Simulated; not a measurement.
# Bi4Sm2Au2, r2SCAN: a self-consistent calculation at fixed positions

Program: an electronic-structure code (development build), plane waves with its own PAW datasets. The cell matches entry 1561802 of the Crystallography Open Database, at 1.008 times its volume per atom.

## Input

Lengths are in Å, energies in eV and positions fractional. Keys for the starting density, mixing and convergence are left out.

```yaml
crystal:
  lattice:
    - [4.611368, 0.0, 0.0]
    - [0.0, 4.611368, 0.0]
    - [0.0, 0.0, 9.773213]
  atoms:
    - { symbol: Bi, position: [0.25, 0.25, 0.8153] }
    - { symbol: Bi, position: [0.75, 0.75, 0.1847] }
    - { symbol: Sm, position: [0.75, 0.75, 0.7635] }
    - { symbol: Sm, position: [0.25, 0.25, 0.2365] }
    - { symbol: Bi, position: [0.75, 0.25, 0.5] }
    - { symbol: Bi, position: [0.25, 0.75, 0.5] }
    - { symbol: Au, position: [0.75, 0.25, 0.0] }
    - { symbol: Au, position: [0.25, 0.75, 0.0] }
kpoints:
  mp_grid: { grid: [4, 4, 2], shift: [0.0, 0.0, 0.5] }
magnetization:
  spin_polarized: false
scf:
  occupations: { method: fermi_dirac }
  lower_state_search: standard
hamiltonian:
  pseudopotentials: { kind: paw }
  xc: r2scan
basis:
  ecutwfc: 500
```

## Result

- Free energy: -92482.4879 eV per cell, -11560.3110 eV per atom (its zero depends on the PAW datasets)
- Energy extrapolated to zero smearing: -92482.3343 eV per cell
- Valence electrons: 130
- k-points at the start of the run: 16 (the crystal's symmetry wasn't imposed)
- Spin: not polarised

Electrons near each atom are the smooth valence density's integral over a sphere (radii in Å: Bi 1.40, Sm 1.40, Au 1.40). The spheres may overlap, only waves up to 11 Å⁻¹ are summed, and the values aren't ionic charges.

| Atom | Electrons |
|---|---|
| Bi 1 | 12.95 |
| Bi 2 | 12.95 |
| Sm 3 | 13.69 |
| Sm 4 | 13.69 |
| Bi 5 | 12.89 |
| Bi 6 | 12.89 |
| Au 7 | 17.92 |
| Au 8 | 17.91 |

Long-wave Fourier components of the smooth valence density, as its integral over the cell times exp(-iG·r), in electrons:

| h k l | d, Å | Re | Im |
|---|---|---|---|
| 0 0 1 | 9.773 | 21.9 | 0.00 |
| 0 0 2 | 4.887 | 14.6 | 0.00 |
| 0 1 1 | 4.170 | -3.05 | 0.00 |
| 0 1 -1 | 4.170 | 3.05 | 0.00 |
| 1 0 1 | 4.170 | -3.05 | 0.00 |
| 1 0 -1 | 4.170 | 3.05 | 0.00 |
| 0 1 2 | 3.354 | 9.67 | 0.00 |
| 0 1 -2 | 3.354 | -9.67 | 0.00 |
| 1 0 2 | 3.354 | 9.67 | 0.00 |
| 1 0 -2 | 3.354 | -9.67 | 0.00 |
| 1 1 0 | 3.261 | 6.64 | 0.00 |
| 1 -1 0 | 3.261 | -6.64 | 0.00 |
| 0 0 3 | 3.258 | -13.0 | 0.00 |
| 1 1 1 | 3.093 | -0.22 | 0.00 |

This state isn't known to be the ground state.
